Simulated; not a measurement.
# S4CrNb2, PBEsol with spin-orbit coupling: a self-consistent calculation at fixed positions

Program: an electronic-structure code (development build), plane waves with its own PAW datasets. The cell is a known structure type with other elements put in, then strained and with its atoms displaced. It was generated, and needn't be a real material.

## Input

Lengths are in Å, energies in eV and positions fractional. Keys for the starting density, mixing and convergence are left out.

```yaml
crystal:
  lattice:
    - [-0.148065, 3.374578, 0.003126]
    - [3.719645, -1.851399, 5.152886]
    - [3.061213, -0.134275, -5.351092]
  atoms:
    - { symbol: S, position: [0.66398, 0.282534, 0.950173] }
    - { symbol: S, position: [0.386837, 0.729121, 0.00705] }
    - { symbol: Cr, position: [0.981748, 0.004994, 0.005686], spin: 3, spin_axis: [-0.82986, -0.55232, -0.07924] }
    - { symbol: S, position: [0.855765, 0.783836, 0.552451] }
    - { symbol: S, position: [0.073422, 0.155324, 0.421523] }
    - { symbol: Nb, position: [0.255128, 0.549666, 0.326461], spin: 1, spin_axis: [-0.82986, -0.55232, -0.07924] }
    - { symbol: Nb, position: [0.757668, 0.504296, 0.702683], spin: 1, spin_axis: [-0.82986, -0.55232, -0.07924] }
kpoints:
  mp_grid: { grid: [6, 3, 3], shift: [0.5, 0.0, 0.0] }
magnetization:
  noncollinear: true
  spin_orbit: true
scf:
  occupations: { method: fermi_dirac }
hamiltonian:
  pseudopotentials: { kind: paw_fr }
  xc: pbesol
basis:
  ecutwfc: 420
```

## Result

- Free energy: -15886.9314 eV per cell, -2269.5616 eV per atom (its zero depends on the PAW datasets)
- Energy extrapolated to zero smearing: -15886.8732 eV per cell
- Valence electrons: 64
- k-points at the start of the run: 54
- Spin: spinor wavefunctions
- Total spin moment of the cell: about (-2.5, 0.5, 1.1) μB

Electrons near each atom are the smooth valence density's integral over a sphere (radii in Å: S 1.32, Cr 1.40, Nb 1.40). The spheres may overlap, only waves up to 11 Å⁻¹ are summed, and the values aren't ionic charges. The spin moments are the program's own, under a smooth weight round each atom that overlaps its neighbours', so an atom can show some of a neighbour's spin and they needn't add up to the total.

| Atom | Electrons | Spin moment (x, y, z), μB |
|---|---|---|
| S 1 | 5.41 | 0.00, 0.00, 0.00 |
| S 2 | 5.59 | -0.04, 0.01, 0.02 |
| Cr 3 | 13.43 | -2.24, 0.46, 1.01 |
| S 4 | 5.86 | 0.01, 0.00, -0.01 |
| S 5 | 5.31 | -0.02, 0.00, 0.01 |
| Nb 6 | 11.61 | 0.04, -0.01, -0.02 |
| Nb 7 | 11.58 | -0.01, 0.00, 0.01 |

Long-wave Fourier components of the smooth valence density, as its integral over the cell times exp(-iG·r), in electrons:

| h k l | d, Å | Re | Im |
|---|---|---|---|
| 0 1 0 | 5.712 | -6.30 | 3.89 |
| 0 0 1 | 5.578 | 4.75 | 0.84 |
| 0 1 -1 | 5.259 | 14.1 | 0.20 |
| 0 1 1 | 3.344 | 13.1 | -3.90 |
| 1 -1 0 | 3.296 | 9.03 | 1.78 |
| 1 0 0 | 3.163 | 10.3 | 2.74 |
| 0 2 -1 | 3.139 | 8.29 | 2.76 |
| 0 1 -2 | 3.072 | 15.8 | 1.38 |
| 1 0 -1 | 3.001 | 16.9 | 2.49 |
| 1 -1 1 | 2.904 | 16.3 | 1.13 |
| 0 2 0 | 2.856 | 13.0 | -5.71 |
| 0 0 2 | 2.789 | 7.41 | 2.66 |
| 1 -1 -1 | 2.776 | -9.47 | 0.40 |
| 0 2 -2 | 2.630 | -8.22 | 1.85 |

This state isn't known to be the ground state.
